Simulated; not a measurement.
# Yb2Ni2Al4, r2SCAN: a self-consistent calculation at fixed positions

Program: an electronic-structure code (development build), plane waves with its own PAW datasets. The cell matches entry 8104529 of the Crystallography Open Database, at 0.989 times its volume per atom.

## Input

Lengths are in Å, energies in eV and positions fractional. Keys for the starting density, mixing and convergence are left out.

```yaml
crystal:
  lattice:
    - [2.01245076, 4.92577733, 0.0]
    - [2.01245076, -4.92577733, 0.0]
    - [0.0, 0.0, -6.79816048]
  atoms:
    - { symbol: Yb, position: [0.4359, 0.5641, 0.75] }
    - { symbol: Yb, position: [0.5641, 0.4359, 0.25] }
    - { symbol: Ni, position: [0.7144, 0.2856, 0.75] }
    - { symbol: Ni, position: [0.2856, 0.7144, 0.25] }
    - { symbol: Al, position: [0.151, 0.849, 0.946] }
    - { symbol: Al, position: [0.849, 0.151, 0.446] }
    - { symbol: Al, position: [0.849, 0.151, 0.054] }
    - { symbol: Al, position: [0.151, 0.849, 0.554] }
kpoints:
  mp_grid: { grid: [5, 5, 3], shift: [0.5, 0.5, 0.5] }
magnetization:
  spin_polarized: true
scf:
  occupations: { method: cold, width: 0.2167 }
hamiltonian:
  pseudopotentials: { kind: paw }
  xc: r2scan
basis:
  ecutwfc: 500
```

## Result

- Free energy: -41468.4588 eV per cell, -5183.5574 eV per atom (its zero depends on the PAW datasets)
- Energy extrapolated to zero smearing: -41468.4612 eV per cell
- Valence electrons: 96
- k-points at the start of the run: 38 (the crystal's symmetry wasn't imposed)
- Spin: collinear
- Total spin moment of the cell: about 1.0 μB

Electrons near each atom are the smooth valence density's integral over a sphere (radii in Å: Yb 1.40, Ni 1.38, Al 1.40). The spheres may overlap, only waves up to 11 Å⁻¹ are summed, and the values aren't ionic charges. The spin moments are the program's own, from other spheres that don't overlap.

| Atom | Electrons | Spin moment, μB |
|---|---|---|
| Yb 1 | 22.11 | 0.42 |
| Yb 2 | 22.11 | 0.42 |
| Ni 3 | 17.97 | 0.02 |
| Ni 4 | 17.97 | 0.02 |
| Al 5 | 2.29 | 0.00 |
| Al 6 | 2.29 | 0.00 |
| Al 7 | 2.29 | 0.00 |
| Al 8 | 2.29 | 0.00 |

Long-wave Fourier components of the smooth valence density, as its integral over the cell times exp(-iG·r), in electrons:

| h k l | d, Å | Re | Im |
|---|---|---|---|
| 1 -1 0 | 4.926 | -3.14 | 0.00 |
| 1 -1 1 | 3.989 | -12.5 | 0.00 |
| 1 -1 -1 | 3.989 | 12.5 | 0.00 |
| 0 1 0 | 3.726 | -38.0 | 0.00 |
| 1 0 0 | 3.726 | -38.0 | 0.00 |
| 0 0 2 | 3.399 | -61.6 | 0.00 |
| 0 1 1 | 3.267 | 13.5 | 0.00 |
| 0 1 -1 | 3.267 | -13.5 | 0.00 |
| 1 0 1 | 3.267 | -13.5 | 0.00 |
| 1 0 -1 | 3.267 | 13.5 | 0.00 |
| 1 -1 2 | 2.798 | 1.67 | 0.00 |
| 1 -1 -2 | 2.798 | 1.67 | 0.00 |
| 1 -2 0 | 2.544 | 4.41 | 0.00 |
| 2 -1 0 | 2.544 | 4.41 | 0.00 |

This state isn't known to be the ground state.
